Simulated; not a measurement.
# Au6Cd2, r2SCAN: a self-consistent calculation at fixed positions

Program: an electronic-structure code (development build), plane waves with its own PAW datasets. The cell is a crystal's, with a point defect. It was generated, and needn't be a real material.

## Input

Lengths are in Å, energies in eV and positions fractional. Keys for the starting density, mixing and convergence are left out.

```yaml
crystal:
  lattice:
    - [8.069783, -0.036733, -0.065102]
    - [-0.018367, 4.141745, -0.046235]
    - [-0.032725, -0.046483, 4.099022]
  atoms:
    - { symbol: Au, position: [0.005244, 0.500362, 0.496229] }
    - { symbol: Au, position: [0.499145, 0.495258, 0.489832] }
    - { symbol: Au, position: [0.251121, 0.005551, 0.503836] }
    - { symbol: Au, position: [0.749196, 0.998307, 0.495864] }
    - { symbol: Au, position: [0.997661, 0.007089, 0.992829] }
    - { symbol: Cd, position: [0.495787, 0.015751, 0.988739] }
    - { symbol: Au, position: [0.251353, 0.512526, 0.006147] }
    - { symbol: Cd, position: [0.750051, 0.502373, 0.016744] }
kpoints:
  mp_grid: { grid: [3, 4, 5], shift: [0.0, 0.5, 0.5] }
magnetization:
  spin_polarized: false
scf:
  occupations: { method: fermi_dirac, width: 0.0256 }
  lower_state_search: "off"
hamiltonian:
  pseudopotentials: { kind: paw }
  xc: r2scan
basis:
  ecutwfc: 500
```

## Result

- Free energy: -95518.0354 eV per cell, -11939.7544 eV per atom (its zero depends on the PAW datasets)
- Energy extrapolated to zero smearing: -95518.0317 eV per cell
- Valence electrons: 154
- k-points at the start of the run: 30
- Spin: not polarised

Electrons near each atom are the smooth valence density's integral over a sphere (radii in Å: Au 1.40, Cd 1.40). The spheres may overlap, only waves up to 11 Å⁻¹ are summed, and the values aren't ionic charges.

| Atom | Electrons |
|---|---|
| Au 1 | 17.92 |
| Au 2 | 17.97 |
| Au 3 | 17.93 |
| Au 4 | 17.95 |
| Au 5 | 17.92 |
| Cd 6 | 18.88 |
| Au 7 | 17.94 |
| Cd 8 | 18.87 |

Long-wave Fourier components of the smooth valence density, as the integral over the cell of the density times exp(-iG·r), in electrons:

| h k l | d, Å | Re | Im |
|---|---|---|---|
| 1 0 0 | 8.069 | -1.44 | 0.17 |
| 0 1 0 | 4.141 | -0.05 | -1.60 |
| 0 0 1 | 4.098 | 2.60 | -1.75 |
| 2 0 0 | 4.034 | -0.05 | 0.79 |
| 1 -1 0 | 3.698 | -1.65 | -2.49 |
| 1 0 -1 | 3.678 | -3.15 | 1.61 |
| 1 1 0 | 3.670 | -1.26 | 0.15 |
| 1 0 1 | 3.630 | 0.34 | 1.81 |
| 0 1 -1 | 2.946 | -0.18 | -4.42 |
| 2 -1 0 | 2.903 | 3.33 | 4.45 |
| 2 0 -1 | 2.898 | 0.13 | -0.44 |
| 0 1 1 | 2.880 | 0.14 | 4.09 |
| 2 1 0 | 2.876 | 3.51 | -1.43 |
| 2 0 1 | 2.852 | -0.02 | 4.07 |

This state isn't known to be the ground state.
